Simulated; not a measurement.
# Hf3NIn, a composed functional with spin-orbit coupling: a self-consistent calculation at fixed positions

Program: an electronic-structure code (development build), plane waves with its own PAW datasets. The cell is a known structure type with other elements put in, then strained and with its atoms displaced. It was generated, and needn't be a real material.

## Input

Lengths are in Å, energies in eV and positions fractional. Keys for the starting density, mixing and convergence are left out.

```yaml
crystal:
  lattice:
    - [4.502931, 0.007486, 0.005235]
    - [0.007486, 4.471474, -0.004287]
    - [0.005235, -0.004287, 4.490412]
  atoms:
    - { symbol: Hf, position: [0.500333, 0.51555, 0.009731] }
    - { symbol: Hf, position: [0.009363, 0.49868, 0.49155] }
    - { symbol: Hf, position: [0.506768, 0.008775, 0.50441] }
    - { symbol: "N", position: [0.478152, 0.489958, 0.482409] }
    - { symbol: In, position: [0.987496, 0.012192, 0.996287] }
kpoints:
  mp_grid: { grid: [2, 2, 2], shift: [0, 0, 0] }
magnetization:
  noncollinear: true
  spin_orbit: true
scf:
  occupations: { method: fermi_dirac }
hamiltonian:
  pseudopotentials: { kind: paw_fr }
  xc:
    exchange: pbe
    correlation: pbe
    exx: { coeff: 0.189, omega: 0.195 }
basis:
  ecutwfc: 420
```

## Result

The hybrid ran on the mesh above. Its free energy and density were then corrected to a 4×4×4 mesh, by adding the change that a PBE run showed between the two meshes.

- Free energy: -53169.8894 eV per cell, -10633.9779 eV per atom (its zero depends on the PAW datasets)
- Valence electrons: 96
- k-points at the start of the run: 8
- Spin: spinor wavefunctions, with every site's spin moment under 0.01 μB

Electrons near each atom are the smooth valence density's integral over a sphere (radii in Å: Hf 1.40, N 1.02, In 1.40). The spheres may overlap, only waves up to 11 Å⁻¹ are summed, and the values aren't ionic charges.

| Atom | Electrons |
|---|---|
| Hf 1 | 24.11 |
| Hf 2 | 24.12 |
| Hf 3 | 24.10 |
| N 4 | 5.08 |
| In 5 | 11.64 |

Long-wave Fourier components of the smooth valence density, as its integral over the cell times exp(-iG·r), in electrons:

| h k l | d, Å | Re | Im |
|---|---|---|---|
| 1 0 0 | 4.503 | -15.5 | -0.07 |
| 0 0 1 | 4.490 | -15.5 | -2.07 |
| 0 1 0 | 4.471 | -15.4 | -0.29 |
| 1 0 1 | 3.183 | -6.65 | 1.68 |
| 1 1 0 | 3.178 | -6.55 | 1.61 |
| 1 0 -1 | 3.176 | -6.34 | 1.22 |
| 0 1 -1 | 3.171 | -6.52 | -0.62 |
| 1 -1 0 | 3.168 | -6.61 | 4.21 |
| 0 1 1 | 3.165 | -6.28 | 5.66 |
| 1 1 1 | 2.595 | 50.2 | -5.18 |
| 1 1 -1 | 2.594 | 50.2 | -3.73 |
| 1 -1 1 | 2.592 | 50.3 | 0.68 |
| 1 -1 -1 | 2.585 | 49.8 | 2.16 |
| 2 0 0 | 2.252 | 49.0 | -1.30 |

This state isn't known to be the ground state.
